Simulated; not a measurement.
# Hg2Sr2, PBE: a self-consistent calculation at fixed positions

Program: an electronic-structure code (development build), plane waves with its own PAW datasets. The cell is a known structure type with other elements put in, at an estimated volume. It was generated, and needn't be a real material.

## Input

Lengths are in Å, energies in eV and positions fractional. Keys for the starting density, mixing and convergence are left out.

```yaml
crystal:
  lattice:
    - [0.0, 4.019571, 4.019571]
    - [4.019571, 0.0, 4.019571]
    - [4.019571, 4.019571, 0.0]
  atoms:
    - { symbol: Hg, position: [0.5, 0.5, 0.5] }
    - { symbol: Hg, position: [0.75, 0.75, 0.75] }
    - { symbol: Sr, position: [0.0, 0.0, 0.0] }
    - { symbol: Sr, position: [0.25, 0.25, 0.25] }
kpoints:
  mp_grid: { grid: [4, 4, 4], shift: [0.0, 0.0, 0.0] }
magnetization:
  spin_polarized: false
scf:
  occupations: { method: fermi_dirac }
  lower_state_search: "off"
hamiltonian:
  pseudopotentials: { kind: paw }
  xc: pbe
basis:
  ecutwfc: 420
```

## Result

- Free energy: -34716.2539 eV per cell, -8679.0635 eV per atom (its zero depends on the PAW datasets)
- Energy extrapolated to zero smearing: -34716.1935 eV per cell
- Valence electrons: 60
- k-points at the start of the run: 8
- Spin: not polarised

Electrons near each atom are the smooth valence density's integral over a sphere (radii in Å: Hg 1.40, Sr 1.40). The spheres may overlap, only waves up to 11 Å⁻¹ are summed, and the values aren't ionic charges.

| Atom | Electrons |
|---|---|
| Hg 1 | 18.51 |
| Hg 2 | 18.51 |
| Sr 3 | 8.03 |
| Sr 4 | 8.03 |

Long-wave Fourier components of the smooth valence density, as its integral over the cell times exp(-iG·r), in electrons:

| h k l | d, Å | Re | Im |
|---|---|---|---|
| 0 0 1 | 4.641 | -9.56 | 9.56 |
| 0 1 0 | 4.641 | -9.56 | 9.56 |
| 1 0 0 | 4.641 | -9.56 | 9.56 |
| 1 1 1 | 4.641 | -9.56 | -9.56 |
| 0 1 -1 | 2.842 | 32.3 | 0.00 |
| 1 0 -1 | 2.842 | 32.3 | 0.00 |
| 1 1 2 | 2.842 | 32.3 | 0.00 |
| 1 2 1 | 2.842 | 32.3 | 0.00 |
| 1 -1 0 | 2.842 | 32.3 | 0.00 |
| 2 1 1 | 2.842 | 32.3 | 0.00 |
| 0 1 2 | 2.424 | -6.57 | -6.57 |
| 0 2 1 | 2.424 | -6.57 | -6.57 |
| 1 0 2 | 2.424 | -6.57 | -6.57 |
| 1 1 -1 | 2.424 | -6.57 | 6.57 |

This state isn't known to be the ground state.
